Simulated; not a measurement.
# V2Cl6, PBE with spin-orbit coupling: a self-consistent calculation at fixed positions

Program: an electronic-structure code (development build), plane waves with its own PAW datasets. The cell is a known structure type with other elements put in, at an estimated volume. It was generated, and needn't be a real material.

## Input

Lengths are in Å, energies in eV and positions fractional. Keys for the starting density, mixing and convergence are left out.

```yaml
crystal:
  lattice:
    - [3.478689, 6.025266, 0.0]
    - [-3.478689, 6.025266, 0.0]
    - [0.0, 0.0, 3.948392]
  atoms:
    - { symbol: V, position: [0.3333, 0.3334, 0.25], spin: 2, spin_axis: [0.0, 0.0, 1.0] }
    - { symbol: V, position: [0.6666, 0.6667, 0.75], spin: 2, spin_axis: [0.0, 0.0, 1.0] }
    - { symbol: Cl, position: [0.3882, 0.9136, 0.25] }
    - { symbol: Cl, position: [0.0864, 0.3018, 0.75] }
    - { symbol: Cl, position: [0.6982, 0.3882, 0.25] }
    - { symbol: Cl, position: [0.6118, 0.0864, 0.75] }
    - { symbol: Cl, position: [0.9136, 0.6982, 0.25] }
    - { symbol: Cl, position: [0.3018, 0.6118, 0.75] }
kpoints:
  mp_grid: { grid: [3, 3, 5], shift: [0.0, 0.0, 0.0] }
magnetization:
  noncollinear: true
  spin_orbit: true
scf:
  occupations: { method: cold, width: 0.0707 }
hamiltonian:
  pseudopotentials: { kind: paw_fr }
  xc: pbe
basis:
  ecutwfc: 420
```

## Result

- Free energy: -12307.5909 eV per cell, -1538.4489 eV per atom (its zero depends on the PAW datasets)
- Energy extrapolated to zero smearing: -12307.5887 eV per cell
- Valence electrons: 68
- k-points at the start of the run: 27
- Spin: spinor wavefunctions
- Total spin moment of the cell: about (0.0, 0.0, 4.0) μB

Electrons near each atom are the smooth valence density's integral over a sphere (radii in Å: V 1.40, Cl 1.28). The spheres may overlap, only waves up to 11 Å⁻¹ are summed, and the values aren't ionic charges. The spin moments are the program's own, under a smooth weight round each atom that overlaps its neighbours', so an atom can show some of a neighbour's spin and they needn't add up to the total.

| Atom | Electrons | Spin moment (x, y, z), μB |
|---|---|---|
| V 1 | 11.54 | 0.00, 0.00, 1.89 |
| V 2 | 11.54 | 0.00, 0.00, 1.89 |
| Cl 3 | 6.17 | 0.00, 0.00, -0.06 |
| Cl 4 | 6.17 | 0.00, 0.00, -0.06 |
| Cl 5 | 6.17 | 0.00, 0.00, -0.06 |
| Cl 6 | 6.17 | 0.00, 0.00, -0.06 |
| Cl 7 | 6.17 | 0.00, 0.00, -0.06 |
| Cl 8 | 6.17 | 0.00, 0.00, -0.06 |

Long-wave Fourier components of the smooth valence density, as the integral over the cell of the density times exp(-iG·r), in electrons:

| h k l | d, Å | Re | Im |
|---|---|---|---|
| 0 1 0 | 6.025 | -13.8 | 0.00 |
| 1 0 0 | 6.025 | -13.8 | 0.00 |
| 1 1 0 | 6.025 | -13.8 | 0.00 |
| 1 -1 0 | 3.479 | 8.57 | 0.01 |
| 1 2 0 | 3.479 | 8.57 | -0.01 |
| 2 1 0 | 3.479 | 8.57 | 0.01 |
| 0 1 1 | 3.303 | -8.62 | 0.00 |
| 0 1 -1 | 3.303 | 8.62 | 0.00 |
| 1 0 1 | 3.303 | -8.62 | 0.00 |
| 1 0 -1 | 3.303 | 8.62 | 0.00 |
| 1 1 1 | 3.303 | 8.62 | 0.00 |
| 1 1 -1 | 3.303 | -8.62 | 0.00 |
| 0 2 0 | 3.013 | -9.23 | 0.01 |
| 2 0 0 | 3.013 | -9.23 | -0.01 |

This state isn't known to be the ground state.
